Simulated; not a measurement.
# ReAg2Cl6, LDA: a self-consistent calculation at fixed positions

Program: an electronic-structure code (development build), plane waves with its own PAW datasets. The cell is a slab in vacuum. It was generated, and needn't be a real material.

## Input

Lengths are in Å, energies in eV and positions fractional. Keys for the starting density, mixing and convergence are left out.

```yaml
crystal:
  lattice:
    - [6.673453, 0.0, 0.0]
    - [-3.361268, 6.010803, 0.0]
    - [0.0, 0.0, 12.950699]
  atoms:
    - { symbol: Re, position: [0.336432, 0.66365, 0.212336], spin: 2.0 }
    - { symbol: Ag, position: [0.671509, 0.34141, 0.087289], spin: 0.0 }
    - { symbol: Ag, position: [0.979492, 0.948815, 0.3301], spin: 0.0 }
    - { symbol: Cl, position: [0.074585, 0.356718, 0.105721], spin: 0.0 }
    - { symbol: Cl, position: [0.097231, 0.516594, 0.361295], spin: 0.0 }
    - { symbol: Cl, position: [0.537444, 0.435942, 0.273676], spin: 0.0 }
    - { symbol: Cl, position: [0.597133, 0.970264, 0.312858], spin: 0.0 }
    - { symbol: Cl, position: [0.596921, 0.786272, 0.074684], spin: 0.0 }
    - { symbol: Cl, position: [0.151404, 0.862554, 0.157951], spin: 0.0 }
kpoints:
  mp_grid: { grid: [3, 3, 1], shift: [0.5, 0.5, 0.0] }
magnetization:
  spin_polarized: true
scf:
  occupations: { method: fermi_dirac }
hamiltonian:
  pseudopotentials: { kind: paw }
  xc: lda
basis:
  ecutwfc: 420
```

## Result

- Free energy: -31789.5192 eV per cell, -3532.1688 eV per atom (its zero depends on the PAW datasets)
- Energy extrapolated to zero smearing: -31789.4893 eV per cell
- Valence electrons: 95
- k-points at the start of the run: 5
- Spin: collinear
- Total spin moment of the cell: about 2.8 μB

Electrons near each atom are the smooth valence density's integral over a sphere (radii in Å: Re 1.40, Ag 1.40, Cl 1.28). The spheres may overlap, only waves up to 11 Å⁻¹ are summed, and the values aren't ionic charges. The spin moments are the program's own, from other spheres that don't overlap.

| Atom | Electrons | Spin moment, μB |
|---|---|---|
| Re 1 | 13.48 | 1.56 |
| Ag 2 | 17.73 | 0.02 |
| Ag 3 | 17.73 | 0.02 |
| Cl 4 | 6.17 | 0.04 |
| Cl 5 | 6.15 | 0.09 |
| Cl 6 | 6.09 | 0.01 |
| Cl 7 | 6.19 | 0.06 |
| Cl 8 | 6.18 | 0.09 |
| Cl 9 | 6.18 | 0.05 |

Long-wave Fourier components of the smooth valence density, as its integral over the cell times exp(-iG·r), in electrons:

| h k l | d, Å | Re | Im |
|---|---|---|---|
| 0 0 1 | 12.951 | 17.3 | -70.8 |
| 0 0 2 | 6.475 | -21.3 | -10.9 |
| 0 1 0 | 6.011 | -3.76 | 6.95 |
| 1 -1 0 | 5.845 | -2.36 | 2.20 |
| 1 0 0 | 5.825 | 0.38 | 3.61 |
| 0 1 1 | 5.452 | -3.95 | -8.54 |
| 0 1 -1 | 5.452 | -23.9 | -8.45 |
| 1 -1 1 | 5.327 | -7.77 | -5.71 |
| 1 -1 -1 | 5.327 | -15.2 | -4.26 |
| 1 0 1 | 5.312 | -17.2 | 6.11 |
| 1 0 -1 | 5.312 | -11.9 | 9.66 |
| 0 1 2 | 4.405 | -14.6 | 3.49 |
| 0 1 -2 | 4.405 | 2.12 | -33.8 |
| 1 -1 2 | 4.339 | -11.4 | 9.39 |

This state isn't known to be the ground state.
